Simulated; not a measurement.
# CoBi, r2SCAN: a self-consistent calculation at fixed positions

Program: an electronic-structure code (development build), plane waves with its own PAW datasets. The cell is a known structure type with other elements put in, then strained and with its atoms displaced. It was generated, and needn't be a real material.

## Input

Lengths are in Å, energies in eV and positions fractional. Keys for the starting density, mixing and convergence are left out.

```yaml
crystal:
  lattice:
    - [-0.01657, 2.773601, 2.764023]
    - [2.768759, -0.017657, 2.76511]
    - [2.75673, 2.762659, -0.005628]
  atoms:
    - { symbol: Co, position: [0.976475, 0.983099, 0.021966] }
    - { symbol: Bi, position: [0.50679, 0.481225, 0.548889] }
kpoints:
  mp_grid: { grid: [6, 6, 6], shift: [0.5, 0.0, 0.0] }
magnetization:
  spin_polarized: false
scf:
  occupations: { method: fermi_dirac }
  lower_state_search: "off"
hamiltonian:
  pseudopotentials: { kind: paw }
  xc: r2scan
basis:
  ecutwfc: 500
```

## Result

- Free energy: -17541.0503 eV per cell, -8770.5251 eV per atom (its zero depends on the PAW datasets)
- Energy extrapolated to zero smearing: -17541.0142 eV per cell
- Valence electrons: 32
- k-points at the start of the run: 108
- Spin: not polarised

Electrons near each atom are the smooth valence density's integral over a sphere (radii in Å: Co 1.39, Bi 1.40). The spheres may overlap, only waves up to 11 Å⁻¹ are summed, and the values aren't ionic charges.

| Atom | Electrons |
|---|---|
| Co 1 | 16.44 |
| Bi 2 | 12.91 |

Long-wave Fourier components of the smooth valence density, as its integral over the cell times exp(-iG·r), in electrons:

| h k l | d, Å | Re | Im |
|---|---|---|---|
| 0 1 0 | 3.212 | 4.58 | 0.39 |
| 1 0 0 | 3.211 | 4.46 | 2.32 |
| 0 0 1 | 3.194 | 4.88 | 0.78 |
| 1 1 1 | 3.185 | 4.74 | 3.49 |
| 1 0 1 | 2.777 | 18.9 | -2.30 |
| 0 1 1 | 2.771 | 19.1 | -1.71 |
| 1 1 0 | 2.767 | 18.8 | 3.60 |
| 1 -1 0 | 1.972 | 13.7 | -0.27 |
| 0 1 -1 | 1.963 | 13.0 | 4.01 |
| 1 0 -1 | 1.960 | 13.1 | 3.76 |
| 2 1 1 | 1.958 | 13.1 | 1.36 |
| 1 2 1 | 1.956 | 13.4 | 1.62 |
| 1 1 2 | 1.951 | 13.0 | -2.32 |
| 1 -1 1 | 1.679 | 5.42 | 0.51 |

This state isn't known to be the ground state.
